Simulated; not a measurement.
# FeAl2, PBE0: a self-consistent calculation at fixed positions

Program: an electronic-structure code (development build), plane waves with its own PAW datasets. The cell is a known structure type with other elements put in, then strained and with its atoms displaced. It was generated, and needn't be a real material.

## Input

Lengths are in Å, energies in eV and positions fractional. Keys for the starting density, mixing and convergence are left out.

```yaml
crystal:
  lattice:
    - [3.767863, -0.014291, -0.025126]
    - [-1.896308, 3.262649, 0.006523]
    - [-0.024615, -0.006833, 3.56983]
  atoms:
    - { symbol: Fe, position: [0.983029, 0.041865, 0.03218] }
    - { symbol: Al, position: [0.395252, 0.722962, 0.515156] }
    - { symbol: Al, position: [0.697197, 0.358062, 0.476523] }
kpoints:
  mp_grid: { grid: [4, 3, 3], shift: [0, 0, 0] }
magnetization:
  spin_polarized: false
scf:
  occupations: { method: fermi_dirac, width: 0.1319 }
hamiltonian:
  pseudopotentials: { kind: paw }
  xc: pbe0
basis:
  ecutwfc: 420
```

## Result

The hybrid ran on the mesh above. Its free energy and density were then corrected to a 6×6×5 mesh, by adding the change that a PBE run showed between the two meshes.

- Free energy: -5550.2127 eV per cell, -1850.0709 eV per atom (its zero depends on the PAW datasets)
- Valence electrons: 22
- k-points at the start of the run: 19
- Spin: not polarised

Electrons near each atom are the smooth valence density's integral over a sphere (radii in Å: Fe 1.40, Al 1.40). The spheres may overlap, only waves up to 11 Å⁻¹ are summed, and the values aren't ionic charges.

| Atom | Electrons |
|---|---|
| Fe 1 | 15.54 |
| Al 2 | 2.70 |
| Al 3 | 2.71 |

Long-wave Fourier components of the smooth valence density, as its integral over the cell times exp(-iG·r), in electrons:

| h k l | d, Å | Re | Im |
|---|---|---|---|
| 0 0 1 | 3.570 | 10.4 | -2.64 |
| 1 -1 0 | 3.272 | 10.5 | 4.44 |
| 0 1 0 | 3.255 | 11.1 | -2.98 |
| 1 0 0 | 3.250 | 11.1 | 1.60 |
| 1 -1 -1 | 2.424 | 8.39 | 5.38 |
| 1 0 -1 | 2.420 | 9.52 | 3.01 |
| 0 1 -1 | 2.410 | 9.90 | -0.59 |
| 0 1 1 | 2.401 | 8.81 | -4.44 |
| 1 -1 1 | 2.400 | 9.77 | 1.63 |
| 1 0 1 | 2.387 | 9.82 | -0.96 |
| 1 -2 0 | 1.887 | 5.97 | 4.59 |
| 2 -1 0 | 1.884 | 6.66 | 3.75 |
| 1 1 0 | 1.874 | 7.44 | -1.02 |
| 0 0 2 | 1.785 | 6.70 | -2.95 |

A later search on this cell and these settings reached a state 32 meV per atom lower, so the state above isn't the ground state.
